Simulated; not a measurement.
# O3K2Rh2, r2SCAN: a self-consistent calculation at fixed positions

Program: an electronic-structure code (development build), plane waves with its own PAW datasets. The cell is a crystal's, with a point defect. It was generated, and needn't be a real material.

## Input

Lengths are in Å, energies in eV and positions fractional. Keys for the starting density, mixing and convergence are left out.

```yaml
crystal:
  lattice:
    - [3.811297, 0.064976, -0.104005]
    - [0.064976, 3.652461, -0.083767]
    - [-0.215815, -0.17382, 7.655087]
  atoms:
    - { symbol: O, position: [0.772508, 0.257586, 0.989632] }
    - { symbol: K, position: [0.312202, 0.257412, 0.654866] }
    - { symbol: K, position: [0.726048, 0.712676, 0.324914] }
    - { symbol: Rh, position: [0.239263, 0.192312, 0.093436] }
    - { symbol: Rh, position: [0.745009, 0.742436, 0.937786] }
    - { symbol: O, position: [0.241014, 0.204878, 0.350915] }
    - { symbol: O, position: [0.753815, 0.696451, 0.682685] }
kpoints:
  mp_grid: { grid: [5, 5, 3], shift: [0.0, 0.5, 0.5] }
magnetization:
  spin_polarized: false
scf:
  occupations: { method: fermi_dirac, width: 0.0233 }
  lower_state_search: "off"
hamiltonian:
  pseudopotentials: { kind: paw }
  xc: r2scan
basis:
  ecutwfc: 500
```

## Result

- Free energy: -17617.0978 eV per cell, -2516.7283 eV per atom (its zero depends on the PAW datasets)
- Energy extrapolated to zero smearing: -17617.0917 eV per cell
- Valence electrons: 70
- k-points at the start of the run: 38
- Spin: not polarised

Electrons near each atom are the smooth valence density's integral over a sphere (radii in Å: O 0.95, K 1.40, Rh 1.40). The spheres may overlap, only waves up to 11 Å⁻¹ are summed, and the values aren't ionic charges.

| Atom | Electrons |
|---|---|
| O 1 | 5.86 |
| K 2 | 8.02 |
| K 3 | 7.97 |
| Rh 4 | 16.43 |
| Rh 5 | 16.87 |
| O 6 | 5.61 |
| O 7 | 5.59 |

Long-wave Fourier components of the smooth valence density, as its integral over the cell times exp(-iG·r), in electrons:

| h k l | d, Å | Re | Im |
|---|---|---|---|
| 0 0 1 | 7.641 | 19.1 | -2.20 |
| 0 0 2 | 3.820 | 7.90 | -1.83 |
| 1 0 0 | 3.805 | -1.66 | 5.08 |
| 0 1 0 | 3.648 | 1.61 | -4.12 |
| 1 0 -1 | 3.482 | 12.8 | 8.69 |
| 0 1 -1 | 3.350 | 11.8 | 2.84 |
| 1 0 1 | 3.335 | -7.93 | 5.12 |
| 0 1 1 | 3.237 | -5.18 | -5.22 |
| 1 0 -2 | 2.772 | 18.7 | 4.09 |
| 0 1 -2 | 2.699 | 17.8 | -0.87 |
| 1 1 0 | 2.678 | -30.3 | -7.98 |
| 1 0 2 | 2.626 | -14.8 | 4.73 |
| 1 -1 0 | 2.591 | 30.2 | -6.63 |
| 1 1 -1 | 2.585 | 0.97 | -4.92 |

This state isn't known to be the ground state.
